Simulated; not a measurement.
# Ag2InLa, r2SCAN: a self-consistent calculation at fixed positions

Program: an electronic-structure code (development build), plane waves with its own PAW datasets. The cell matches entry 1509645 of the Crystallography Open Database, at 1.000 times its volume per atom.

## Input

Lengths are in Å, energies in eV and positions fractional. Keys for the starting density, mixing and convergence are left out.

```yaml
crystal:
  lattice:
    - [0.0, 3.577446, 3.577446]
    - [3.577446, 0.0, 3.577446]
    - [3.577446, 3.577446, 0.0]
  atoms:
    - { symbol: Ag, position: [0.25, 0.25, 0.25] }
    - { symbol: Ag, position: [0.75, 0.75, 0.75] }
    - { symbol: In, position: [0.0, 0.0, 0.0] }
    - { symbol: La, position: [0.5, 0.5, 0.5] }
kpoints:
  mp_grid: { grid: [4, 4, 4], shift: [0.0, 0.0, 0.0] }
magnetization:
  spin_polarized: false
scf:
  occupations: { method: cold, width: 0.1005 }
  lower_state_search: "off"
hamiltonian:
  pseudopotentials: { kind: paw }
  xc: r2scan
basis:
  ecutwfc: 500
```

## Result

- Free energy: -27085.8842 eV per cell, -6771.4710 eV per atom (its zero depends on the PAW datasets)
- Energy extrapolated to zero smearing: -27085.8856 eV per cell
- Valence electrons: 62
- k-points at the start of the run: 8
- Spin: not polarised

Electrons near each atom are the smooth valence density's integral over a sphere (radii in Å: Ag 1.40, In 1.40, La 1.40). The spheres may overlap, only waves up to 11 Å⁻¹ are summed, and the values aren't ionic charges.

| Atom | Electrons |
|---|---|
| Ag 1 | 18.11 |
| Ag 2 | 18.11 |
| In 3 | 11.44 |
| La 4 | 8.23 |

Long-wave Fourier components of the smooth valence density, as its integral over the cell times exp(-iG·r), in electrons:

| h k l | d, Å | Re | Im |
|---|---|---|---|
| 0 0 1 | 4.131 | 3.41 | 0.00 |
| 0 1 0 | 4.131 | 3.41 | 0.00 |
| 1 0 0 | 4.131 | 3.41 | 0.00 |
| 1 1 1 | 4.131 | 3.41 | 0.00 |
| 0 1 1 | 3.577 | -14.4 | 0.00 |
| 1 0 1 | 3.577 | -14.4 | 0.00 |
| 1 1 0 | 3.577 | -14.4 | 0.00 |
| 0 1 -1 | 2.530 | 31.0 | 0.00 |
| 1 0 -1 | 2.530 | 31.0 | 0.00 |
| 1 1 2 | 2.530 | 31.0 | 0.00 |
| 1 2 1 | 2.530 | 31.0 | 0.00 |
| 1 -1 0 | 2.530 | 31.0 | 0.00 |
| 2 1 1 | 2.530 | 31.0 | 0.00 |
| 0 1 2 | 2.157 | 3.40 | 0.00 |

This state isn't known to be the ground state.
